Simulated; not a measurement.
# Sr2F12Pb2, LDA: a self-consistent calculation at fixed positions

Program: an electronic-structure code (development build), plane waves with its own PAW datasets. The cell is strained, with displaced atoms. It was generated, and needn't be a real material.

## Input

Lengths are in Å, energies in eV and positions fractional. Keys for the starting density, mixing and convergence are left out.

```yaml
crystal:
  lattice:
    - [5.0093, -0.157631, 0.018335]
    - [-0.157631, 5.030284, -0.082246]
    - [0.031532, -0.141445, 9.034818]
  atoms:
    - { symbol: Sr, position: [0.003655, 0.024832, 0.002528] }
    - { symbol: Sr, position: [0.011177, 0.033074, 0.495244] }
    - { symbol: F, position: [0.196247, 0.2119, 0.257427] }
    - { symbol: F, position: [0.812066, 0.193904, 0.751521] }
    - { symbol: F, position: [0.812989, 0.806783, 0.238896] }
    - { symbol: F, position: [0.206096, 0.804646, 0.751077] }
    - { symbol: F, position: [0.796152, 0.810038, 0.746959] }
    - { symbol: F, position: [0.208803, 0.79456, 0.259524] }
    - { symbol: F, position: [0.18492, 0.199892, 0.75411] }
    - { symbol: F, position: [0.806628, 0.197746, 0.25055] }
    - { symbol: F, position: [0.00171, 0.507781, 0.511766] }
    - { symbol: F, position: [0.501854, 0.017202, 0.012141] }
    - { symbol: F, position: [0.502753, 0.514581, 0.993452] }
    - { symbol: F, position: [0.465133, 0.492854, 0.498604] }
    - { symbol: Pb, position: [0.506352, 0.510428, 0.257619] }
    - { symbol: Pb, position: [0.503752, 0.486239, 0.753752] }
kpoints:
  mp_grid: { grid: [4, 4, 2], shift: [0.5, 0.0, 0.0] }
magnetization:
  spin_polarized: false
scf:
  occupations: { method: cold, width: 0.0151 }
  lower_state_search: "off"
hamiltonian:
  pseudopotentials: { kind: paw }
  xc: lda
basis:
  ecutwfc: 420
```

## Result

- Free energy: -39619.7835 eV per cell, -2476.2365 eV per atom (its zero depends on the PAW datasets)
- Energy extrapolated to zero smearing: -39619.7840 eV per cell
- Valence electrons: 132
- k-points at the start of the run: 16
- Spin: not polarised

Electrons near each atom are the smooth valence density's integral over a sphere (radii in Å: Sr 1.40, F 0.96, Pb 1.40). The spheres may overlap, only waves up to 11 Å⁻¹ are summed, and the values aren't ionic charges.

| Atom | Electrons |
|---|---|
| Sr 1 | 7.98 |
| Sr 2 | 7.99 |
| F 3 | 6.68 |
| F 4 | 6.66 |
| F 5 | 6.67 |
| F 6 | 6.62 |
| F 7 | 6.65 |
| F 8 | 6.65 |
| F 9 | 6.68 |
| F 10 | 6.65 |
| F 11 | 6.65 |
| F 12 | 6.64 |
| F 13 | 6.64 |
| F 14 | 6.65 |
| Pb 15 | 12.00 |
| Pb 16 | 11.97 |

Long-wave Fourier components of the smooth valence density, as its integral over the cell times exp(-iG·r), in electrons:

| h k l | d, Å | Re | Im |
|---|---|---|---|
| 0 0 1 | 9.031 | -0.42 | -0.14 |
| 0 1 0 | 5.021 | -3.63 | -3.06 |
| 1 0 0 | 5.002 | -2.59 | -1.61 |
| 0 0 2 | 4.516 | -31.9 | 1.12 |
| 0 1 -1 | 4.449 | 12.2 | 0.57 |
| 1 0 1 | 4.386 | -13.1 | 3.22 |
| 1 0 -1 | 4.365 | -12.7 | 2.17 |
| 0 1 1 | 4.330 | 14.5 | -0.16 |
| 1 -1 0 | 3.660 | 32.9 | 4.10 |
| 1 1 0 | 3.438 | 31.7 | -1.21 |
| 1 -1 1 | 3.425 | 0.88 | -0.43 |
| 0 1 -2 | 3.412 | -0.39 | -0.07 |
| 1 0 2 | 3.361 | 2.65 | -3.25 |
| 1 -1 -1 | 3.360 | -0.23 | -1.18 |

This state isn't known to be the ground state.
